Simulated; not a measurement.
# Mn8Si8, PBE: a self-consistent calculation at fixed positions

Program: an electronic-structure code (development build), plane waves with its own PAW datasets. The cell is disordered. It was generated, and needn't be a real material.

## Input

Lengths are in Å, energies in eV and positions fractional. Keys for the starting density, mixing and convergence are left out.

```yaml
crystal:
  lattice:
    - [6.351053, -0.04338, -0.665117]
    - [0.026681, 5.983863, -0.349747]
    - [-0.233713, -0.672823, 5.738207]
  atoms:
    - { symbol: Mn, position: [0.607137, 0.436981, 0.375185] }
    - { symbol: Mn, position: [0.381161, 0.808558, 0.715635] }
    - { symbol: Mn, position: [0.575905, 0.809942, 0.21582] }
    - { symbol: Mn, position: [0.825378, 0.440631, 0.035512] }
    - { symbol: Mn, position: [0.059006, 0.934938, 0.044899] }
    - { symbol: Mn, position: [0.211425, 0.195773, 0.798664] }
    - { symbol: Mn, position: [0.778425, 0.709494, 0.738024] }
    - { symbol: Mn, position: [0.970409, 0.751299, 0.386783] }
    - { symbol: Si, position: [0.282263, 0.557589, 0.049345] }
    - { symbol: Si, position: [0.50072, 0.438973, 0.766321] }
    - { symbol: Si, position: [0.925441, 0.228083, 0.346292] }
    - { symbol: Si, position: [0.854179, 0.070838, 0.646773] }
    - { symbol: Si, position: [0.699022, 0.05952, 0.984162] }
    - { symbol: Si, position: [0.497642, 0.11055, 0.519137] }
    - { symbol: Si, position: [0.182751, 0.467839, 0.542007] }
    - { symbol: Si, position: [0.27713, 0.253833, 0.223153] }
kpoints:
  mp_grid: { grid: [3, 3, 3], shift: [0.0, 0.0, 0.0] }
magnetization:
  spin_polarized: false
scf:
  occupations: { method: fermi_dirac }
  lower_state_search: "off"
hamiltonian:
  pseudopotentials: { kind: paw }
  xc: pbe
basis:
  ecutwfc: 420
```

## Result

- Free energy: -36269.5907 eV per cell, -2266.8494 eV per atom (its zero depends on the PAW datasets)
- Energy extrapolated to zero smearing: -36269.2009 eV per cell
- Valence electrons: 152
- k-points at the start of the run: 14
- Spin: not polarised

Electrons near each atom are the smooth valence density's integral over a sphere (radii in Å: Mn 1.40, Si 1.40). The spheres may overlap, only waves up to 11 Å⁻¹ are summed, and the values aren't ionic charges.

| Atom | Electrons |
|---|---|
| Mn 1 | 14.89 |
| Mn 2 | 14.65 |
| Mn 3 | 14.61 |
| Mn 4 | 14.73 |
| Mn 5 | 14.73 |
| Mn 6 | 15.02 |
| Mn 7 | 14.78 |
| Mn 8 | 14.59 |
| Si 9 | 3.71 |
| Si 10 | 4.22 |
| Si 11 | 4.02 |
| Si 12 | 4.00 |
| Si 13 | 3.84 |
| Si 14 | 4.01 |
| Si 15 | 4.12 |
| Si 16 | 4.16 |

Long-wave Fourier components of the smooth valence density, as its integral over the cell times exp(-iG·r), in electrons:

| h k l | d, Å | Re | Im |
|---|---|---|---|
| 1 0 0 | 6.319 | 2.89 | 13.3 |
| 0 1 0 | 5.901 | -1.97 | 23.7 |
| 0 0 1 | 5.634 | 6.71 | 1.71 |
| 1 0 -1 | 4.544 | -5.73 | -1.20 |
| 0 1 -1 | 4.487 | 5.75 | -15.1 |
| 1 -1 0 | 4.360 | 21.9 | -21.0 |
| 1 1 0 | 4.267 | -5.19 | -23.0 |
| 1 0 1 | 3.933 | 30.2 | -2.92 |
| 1 1 -1 | 3.842 | -9.99 | -2.93 |
| 0 1 1 | 3.759 | 10.4 | 0.47 |
| 1 -1 1 | 3.500 | -5.96 | 6.87 |
| 1 -1 -1 | 3.399 | 5.58 | -2.49 |
| 2 0 0 | 3.159 | 0.15 | -2.94 |
| 1 1 1 | 3.085 | 10.1 | -30.2 |

This state isn't known to be the ground state.
